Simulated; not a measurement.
# Ni2As4, HSE06: a self-consistent calculation at fixed positions

Program: an electronic-structure code (development build), plane waves with its own PAW datasets. The cell is a known structure type with other elements put in, then strained and with its atoms displaced. It was generated, and needn't be a real material.

## Input

Lengths are in Å, energies in eV and positions fractional. Keys for the starting density, mixing and convergence are left out.

```yaml
crystal:
  lattice:
    - [5.248717, 0.052697, 0.026359]
    - [0.059065, 5.909701, -0.013073]
    - [0.014449, -0.006393, 2.821618]
  atoms:
    - { symbol: Ni, position: [0.99814, 0.994593, 0.990485], spin: 2.0 }
    - { symbol: Ni, position: [0.513502, 0.487005, 0.561026], spin: 2.0 }
    - { symbol: As, position: [0.192057, 0.344058, 0.988293] }
    - { symbol: As, position: [0.821806, 0.632688, 0.028722] }
    - { symbol: As, position: [0.690011, 0.150353, 0.485335] }
    - { symbol: As, position: [0.323867, 0.855894, 0.47916] }
kpoints:
  mp_grid: { grid: [2, 2, 4], shift: [0, 0, 0] }
magnetization:
  spin_polarized: true
scf:
  occupations: { method: fermi_dirac }
hamiltonian:
  pseudopotentials: { kind: paw }
  xc: hse06
basis:
  ecutwfc: 420
```

## Result

The hybrid ran on the mesh above. Its free energy and density were then corrected to a 4×3×6 mesh, by adding the change that a PBE run showed between the two meshes.

- Free energy: -31104.9302 eV per cell, -5184.1550 eV per atom (its zero depends on the PAW datasets)
- Valence electrons: 96
- k-points at the start of the run: 12
- Spin: collinear, with every site's spin moment under 0.01 μB

Electrons near each atom are the smooth valence density's integral over a sphere (radii in Å: Ni 1.38, As 1.40). The spheres may overlap, only waves up to 11 Å⁻¹ are summed, and the values aren't ionic charges.

| Atom | Electrons |
|---|---|
| Ni 1 | 18.34 |
| Ni 2 | 18.44 |
| As 3 | 14.26 |
| As 4 | 14.26 |
| As 5 | 14.33 |
| As 6 | 14.16 |

Long-wave Fourier components of the smooth valence density, as the integral over the cell of the density times exp(-iG·r), in electrons:

| h k l | d, Å | Re | Im |
|---|---|---|---|
| 0 1 0 | 5.909 | -0.29 | -2.30 |
| 1 0 0 | 5.248 | -0.25 | 1.59 |
| 1 1 0 | 3.963 | 19.2 | -0.72 |
| 1 -1 0 | 3.885 | 18.6 | -3.59 |
| 0 2 0 | 2.954 | 16.8 | 2.66 |
| 0 0 1 | 2.821 | 0.88 | 2.62 |
| 2 0 0 | 2.624 | 0.74 | 0.27 |
| 1 2 0 | 2.597 | 32.1 | -0.01 |
| 1 -2 0 | 2.553 | -30.4 | 5.78 |
| 0 1 -1 | 2.551 | 0.21 | 5.16 |
| 0 1 1 | 2.542 | 4.88 | -3.69 |
| 1 0 1 | 2.496 | 39.1 | -5.13 |
| 1 0 -1 | 2.475 | 36.2 | 1.95 |
| 2 1 0 | 2.416 | -19.4 | 3.61 |

This state isn't known to be the ground state.
